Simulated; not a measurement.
# Cu2Zn2, a composed functional: a self-consistent calculation at fixed positions

Program: an electronic-structure code (development build), plane waves with its own PAW datasets. The cell is strained, with displaced atoms. It was generated, and needn't be a real material.

## Input

Lengths are in Å, energies in eV and positions fractional. Keys for the starting density, mixing and convergence are left out.

```yaml
crystal:
  lattice:
    - [2.921473, 0.007558, -2.972155]
    - [0.006419, 2.973316, -0.00114]
    - [2.922703, 0.005279, 2.973385]
  atoms:
    - { symbol: Cu, position: [0.074508, 0.93584, 0.081697] }
    - { symbol: Cu, position: [0.5454, 0.058362, 0.526887] }
    - { symbol: Zn, position: [0.054633, 0.468591, 0.50841] }
    - { symbol: Zn, position: [0.500395, 0.559053, 0.046693] }
kpoints:
  mp_grid: { grid: [3, 5, 3], shift: [0, 0, 0] }
magnetization:
  spin_polarized: false
scf:
  occupations: { method: gaussian, width: 0.0847 }
hamiltonian:
  pseudopotentials: { kind: paw }
  xc:
    exchange: pbe
    correlation: pbe
    exx: { coeff: 0.383, omega: 0.328 }
basis:
  ecutwfc: 420
```

## Result

The hybrid ran on the mesh above. Its free energy and density were then corrected to a 4×6×4 mesh, by adding the change that a PBE run showed between the two meshes.

- Free energy: -19884.7808 eV per cell, -4971.1952 eV per atom (its zero depends on the PAW datasets)
- Valence electrons: 62
- k-points at the start of the run: 23
- Spin: not polarised

Electrons near each atom are the smooth valence density's integral over a sphere (radii in Å: Cu 1.40, Zn 1.40). The spheres may overlap, only waves up to 11 Å⁻¹ are summed, and the values aren't ionic charges.

| Atom | Electrons |
|---|---|
| Cu 1 | 18.93 |
| Cu 2 | 18.75 |
| Zn 3 | 11.51 |
| Zn 4 | 11.67 |

Long-wave Fourier components of the smooth valence density, as its integral over the cell times exp(-iG·r), in electrons:

| h k l | d, Å | Re | Im |
|---|---|---|---|
| 0 0 1 | 4.169 | -2.30 | -7.66 |
| 1 0 0 | 4.167 | -1.68 | -6.09 |
| 0 1 0 | 2.973 | 10.9 | 1.91 |
| 1 0 -1 | 2.973 | 12.9 | -1.05 |
| 1 0 1 | 2.922 | 5.34 | -12.8 |
| 1 1 0 | 2.425 | 2.23 | 5.46 |
| 0 1 1 | 2.424 | 3.26 | 10.9 |
| 0 1 -1 | 2.418 | -5.10 | 15.4 |
| 1 -1 0 | 2.416 | -4.10 | -4.59 |
| 1 1 -1 | 2.103 | 34.5 | -1.52 |
| 1 -1 -1 | 2.101 | 33.7 | -0.25 |
| 1 1 1 | 2.089 | 29.7 | -20.5 |
| 0 0 2 | 2.084 | 29.3 | -18.4 |
| 2 0 0 | 2.083 | 28.6 | -20.1 |

This state isn't known to be the ground state.
